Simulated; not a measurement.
# Eu3Ga4Sn4, PBE: a self-consistent calculation at fixed positions

Program: an electronic-structure code (development build), plane waves with its own PAW datasets. The cell is a crystal's, with a point defect. It was generated, and needn't be a real material.

## Input

Lengths are in Å, energies in eV and positions fractional. Keys for the starting density, mixing and convergence are left out.

```yaml
crystal:
  lattice:
    - [4.648352, 0.008448, -0.117238]
    - [-2.31686, 3.967572, 0.052648]
    - [-0.468169, -0.027534, 18.705716]
  atoms:
    - { symbol: Eu, position: [0.021867, 0.930517, 0.504387] }
    - { symbol: Eu, position: [0.045076, 0.092462, 0.244116] }
    - { symbol: Eu, position: [0.969205, 0.987292, 0.756529] }
    - { symbol: Ga, position: [0.727131, 0.449103, 0.150719] }
    - { symbol: Ga, position: [0.296927, 0.723627, 0.659864] }
    - { symbol: Ga, position: [0.581758, 0.3377, 0.335713] }
    - { symbol: Ga, position: [0.278457, 0.576688, 0.840795] }
    - { symbol: Sn, position: [0.365624, 0.62943, 0.120944] }
    - { symbol: Sn, position: [0.706466, 0.295445, 0.615782] }
    - { symbol: Sn, position: [0.306219, 0.639438, 0.388466] }
    - { symbol: Sn, position: [0.674554, 0.321906, 0.903934] }
kpoints:
  mp_grid: { grid: [5, 5, 1], shift: [0.5, 0.0, 0.5] }
magnetization:
  spin_polarized: false
scf:
  occupations: { method: fermi_dirac }
  lower_state_search: "off"
hamiltonian:
  pseudopotentials: { kind: paw }
  xc: pbe
basis:
  ecutwfc: 420
```

## Result

- Free energy: -65509.6919 eV per cell, -5955.4265 eV per atom (its zero depends on the PAW datasets)
- Energy extrapolated to zero smearing: -65508.3467 eV per cell
- Valence electrons: 159
- k-points at the start of the run: 13
- Spin: not polarised

Electrons near each atom are the smooth valence density's integral over a sphere (radii in Å: Eu 1.40, Ga 1.40, Sn 1.40). The spheres may overlap, only waves up to 11 Å⁻¹ are summed, and the values aren't ionic charges.

| Atom | Electrons |
|---|---|
| Eu 1 | 14.66 |
| Eu 2 | 14.77 |
| Eu 3 | 14.72 |
| Ga 4 | 12.12 |
| Ga 5 | 12.04 |
| Ga 6 | 11.99 |
| Ga 7 | 11.91 |
| Sn 8 | 12.37 |
| Sn 9 | 12.38 |
| Sn 10 | 12.30 |
| Sn 11 | 12.08 |

Long-wave Fourier components of the smooth valence density, as its integral over the cell times exp(-iG·r), in electrons:

| h k l | d, Å | Re | Im |
|---|---|---|---|
| 0 0 1 | 18.688 | -13.9 | -0.73 |
| 0 0 2 | 9.344 | -26.9 | -2.46 |
| 0 0 3 | 6.229 | -14.8 | 2.40 |
| 0 0 4 | 4.672 | -30.2 | 3.11 |
| 1 0 0 | 4.015 | 1.85 | -5.85 |
| 1 -1 0 | 4.003 | -1.22 | -2.28 |
| 0 1 0 | 3.972 | -14.3 | -1.30 |
| 1 0 -1 | 3.962 | -11.7 | -1.25 |
| 1 -1 -1 | 3.948 | 4.30 | 20.6 |
| 1 0 1 | 3.890 | -8.59 | 14.4 |
| 0 1 -1 | 3.887 | -9.07 | -16.3 |
| 0 1 1 | 3.883 | -27.1 | 3.84 |
| 1 -1 1 | 3.881 | -8.87 | -6.89 |
| 1 0 -2 | 3.751 | -14.8 | 8.67 |

This state isn't known to be the ground state.
